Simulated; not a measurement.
# ZrGa2, PBE0: a self-consistent calculation at fixed positions

Program: an electronic-structure code (development build), plane waves with its own PAW datasets. The cell is a known structure type with other elements put in, at an estimated volume. It was generated, and needn't be a real material.

## Input

Lengths are in Å, energies in eV and positions fractional. Keys for the starting density, mixing and convergence are left out.

```yaml
crystal:
  lattice:
    - [3.979407, 0.0, 0.0]
    - [-1.989703, 3.44627, 0.0]
    - [0.0, 0.0, 3.930545]
  atoms:
    - { symbol: Zr, position: [0.0, 0.0, 0.0] }
    - { symbol: Ga, position: [0.3333, 0.6667, 0.5] }
    - { symbol: Ga, position: [0.6666, 0.3333, 0.5] }
kpoints:
  mp_grid: { grid: [3, 3, 3], shift: [0, 0, 0] }
magnetization:
  spin_polarized: false
scf:
  occupations: { method: cold, width: 0.0118 }
hamiltonian:
  pseudopotentials: { kind: paw }
  xc: pbe0
basis:
  ecutwfc: 420
```

## Result

The hybrid ran on the mesh above. Its free energy and density were then corrected to a 5×5×5 mesh, by adding the change that a PBE run showed between the two meshes.

- Free energy: -11754.2464 eV per cell, -3918.0821 eV per atom (its zero depends on the PAW datasets)
- Valence electrons: 38
- k-points at the start of the run: 8
- Spin: not polarised

Electrons near each atom are the smooth valence density's integral over a sphere (radii in Å: Zr 1.40, Ga 1.40). The spheres may overlap, only waves up to 11 Å⁻¹ are summed, and the values aren't ionic charges.

| Atom | Electrons |
|---|---|
| Zr 1 | 9.84 |
| Ga 2 | 12.48 |
| Ga 3 | 12.48 |

Long-wave Fourier components of the smooth valence density, as the integral over the cell of the density times exp(-iG·r), in electrons:

| h k l | d, Å | Re | Im |
|---|---|---|---|
| 0 0 1 | 3.930 | -13.0 | 0.00 |
| 0 1 0 | 3.446 | -3.02 | 0.00 |
| 1 -1 0 | 3.446 | -3.05 | 0.00 |
| 1 0 0 | 3.446 | -3.05 | 0.00 |
| 0 1 1 | 2.591 | 13.1 | 0.00 |
| 0 1 -1 | 2.591 | 13.1 | 0.00 |
| 1 0 1 | 2.591 | 13.1 | 0.00 |
| 1 0 -1 | 2.591 | 13.1 | 0.00 |
| 1 -1 1 | 2.591 | 13.1 | 0.00 |
| 1 -1 -1 | 2.591 | 13.1 | 0.00 |
| 1 1 0 | 1.990 | 16.9 | 0.00 |
| 1 -2 0 | 1.990 | 16.9 | 0.00 |
| 2 -1 0 | 1.990 | 16.8 | 0.01 |
| 0 0 2 | 1.965 | 16.7 | 0.00 |

This state isn't known to be the ground state.
